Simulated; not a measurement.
# F3V, PBE: a self-consistent calculation at fixed positions

Program: an electronic-structure code (development build), plane waves with its own PAW datasets. The cell is a known structure type with other elements put in, then strained and with its atoms displaced. It was generated, and needn't be a real material.

## Input

Lengths are in Å, energies in eV and positions fractional. Keys for the starting density, mixing and convergence are left out.

```yaml
crystal:
  lattice:
    - [3.847494, 0.013667, -0.058803]
    - [0.013667, 3.650101, 0.144063]
    - [-0.058803, 0.144063, 3.708976]
  atoms:
    - { symbol: F, position: [0.497141, 0.006995, 0.961314] }
    - { symbol: F, position: [0.017059, 0.481533, 0.015868] }
    - { symbol: F, position: [0.995971, 0.948869, 0.523634] }
    - { symbol: V, position: [0.035426, 0.985228, 0.973169] }
kpoints:
  mp_grid: { grid: [5, 5, 5], shift: [0.5, 0.0, 0.5] }
magnetization:
  spin_polarized: false
scf:
  occupations: { method: fermi_dirac }
  lower_state_search: "off"
hamiltonian:
  pseudopotentials: { kind: paw }
  xc: pbe
basis:
  ecutwfc: 420
```

## Result

- Free energy: -5339.2343 eV per cell, -1334.8086 eV per atom (its zero depends on the PAW datasets)
- Energy extrapolated to zero smearing: -5339.1625 eV per cell
- Valence electrons: 34
- k-points at the start of the run: 63
- Spin: not polarised

Electrons near each atom are the smooth valence density's integral over a sphere (radii in Å: F 0.96, V 1.40). The spheres may overlap, only waves up to 11 Å⁻¹ are summed, and the values aren't ionic charges.

| Atom | Electrons |
|---|---|
| F 1 | 6.78 |
| F 2 | 6.82 |
| F 3 | 6.84 |
| V 4 | 14.13 |

Long-wave Fourier components of the smooth valence density, as its integral over the cell times exp(-iG·r), in electrons:

| h k l | d, Å | Re | Im |
|---|---|---|---|
| 1 0 0 | 3.846 | 15.2 | -2.70 |
| 0 0 1 | 3.699 | 15.0 | 3.30 |
| 0 1 0 | 3.642 | 14.9 | 1.78 |
| 1 0 -1 | 2.709 | 2.13 | -2.75 |
| 0 1 1 | 2.703 | 2.22 | 2.05 |
| 1 1 0 | 2.656 | 2.09 | 0.81 |
| 1 -1 0 | 2.632 | 1.96 | -3.01 |
| 1 0 1 | 2.625 | 2.53 | -2.13 |
| 0 1 -1 | 2.499 | 2.72 | -5.20 |
| 1 -1 -1 | 2.229 | -7.44 | -1.06 |
| 1 1 1 | 2.195 | -6.54 | -1.15 |
| 1 1 -1 | 2.123 | -6.15 | -3.20 |
| 1 -1 1 | 2.070 | -5.65 | 0.98 |
| 2 0 0 | 1.923 | 16.4 | -2.84 |

This state isn't known to be the ground state.
